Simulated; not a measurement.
# Hf2Ir2Se2, LDA +U with spin-orbit coupling: a self-consistent calculation at fixed positions

Program: an electronic-structure code (development build), plane waves with its own PAW datasets. The cell is a known structure type with other elements put in, at an estimated volume. It was generated, and needn't be a real material.

## Input

Lengths are in Å, energies in eV and positions fractional. Keys for the starting density, mixing and convergence are left out.

```yaml
crystal:
  lattice:
    - [3.65606285, 0.0, 0.0]
    - [0.0, 3.65606285, 0.0]
    - [0.0, 0.0, 8.37973605]
  atoms:
    - { symbol: Hf, position: [0.0, 0.5, 0.259] }
    - { symbol: Hf, position: [0.5, 0.0, 0.741] }
    - { symbol: Ir, position: [0.0, 0.0, 0.0], spin: 1, spin_axis: [0.0, 0.0, 1.0] }
    - { symbol: Ir, position: [0.5, 0.5, 0.0], spin: -1, spin_axis: [0.0, 0.0, 1.0] }
    - { symbol: Se, position: [0.0, 0.5, 0.615] }
    - { symbol: Se, position: [0.5, 0.0, 0.385] }
kpoints:
  mp_grid: { grid: [5, 5, 2], shift: [0.0, 0.0, 0.0] }
magnetization:
  noncollinear: true
  spin_orbit: true
scf:
  occupations: { method: fermi_dirac, width: 0.0677 }
hamiltonian:
  pseudopotentials: { kind: paw_fr }
  xc: lda
  hubbard:
    projectors: all-electron-ortho-atomic
    sites: [{ species: Ir, l: d, u_eff: 2.44 }]
basis:
  ecutwfc: 420
```

## Result

- Free energy: -65145.5153 eV per cell, -10857.5859 eV per atom (its zero depends on the PAW datasets)
- Energy extrapolated to zero smearing: -65145.4851 eV per cell
- Valence electrons: 118
- k-points at the start of the run: 12
- Spin: spinor wavefunctions, with every site's spin moment under 0.01 μB

Electrons near each atom are the smooth valence density's integral over a sphere (radii in Å: Hf 1.40, Ir 1.40, Se 1.40). The spheres may overlap, only waves up to 11 Å⁻¹ are summed, and the values aren't ionic charges.

| Atom | Electrons |
|---|---|
| Hf 1 | 23.98 |
| Hf 2 | 23.98 |
| Ir 3 | 16.25 |
| Ir 4 | 16.25 |
| Se 5 | 15.18 |
| Se 6 | 15.18 |

Eigenvalues of the Hubbard occupation matrices (spin and orbital together):

- Ir 3 5d: 0.71 0.71 0.75 0.75 0.78 0.78 0.88 0.88 0.88 0.88
- Ir 4 5d: 0.71 0.71 0.75 0.75 0.78 0.78 0.88 0.88 0.88 0.88

Long-wave Fourier components of the smooth valence density, as its integral over the cell times exp(-iG·r), in electrons:

| h k l | d, Å | Re | Im |
|---|---|---|---|
| 0 0 1 | 8.380 | 6.25 | 0.00 |
| 0 0 2 | 4.190 | -12.2 | 0.00 |
| 0 1 1 | 3.351 | 0.00 | 21.6 |
| 0 1 -1 | 3.351 | 0.00 | -21.6 |
| 1 0 1 | 3.351 | 0.00 | -21.6 |
| 1 0 -1 | 3.351 | 0.00 | 21.6 |
| 0 0 3 | 2.793 | 35.5 | 0.00 |
| 0 1 2 | 2.755 | 0.00 | 16.8 |
| 0 1 -2 | 2.755 | 0.00 | -16.8 |
| 1 0 2 | 2.755 | 0.00 | -16.8 |
| 1 0 -2 | 2.755 | 0.00 | 16.8 |
| 1 1 0 | 2.585 | -33.9 | 0.00 |
| 1 -1 0 | 2.585 | -33.9 | 0.00 |
| 1 1 1 | 2.470 | 31.8 | 0.00 |

This state isn't known to be the ground state.
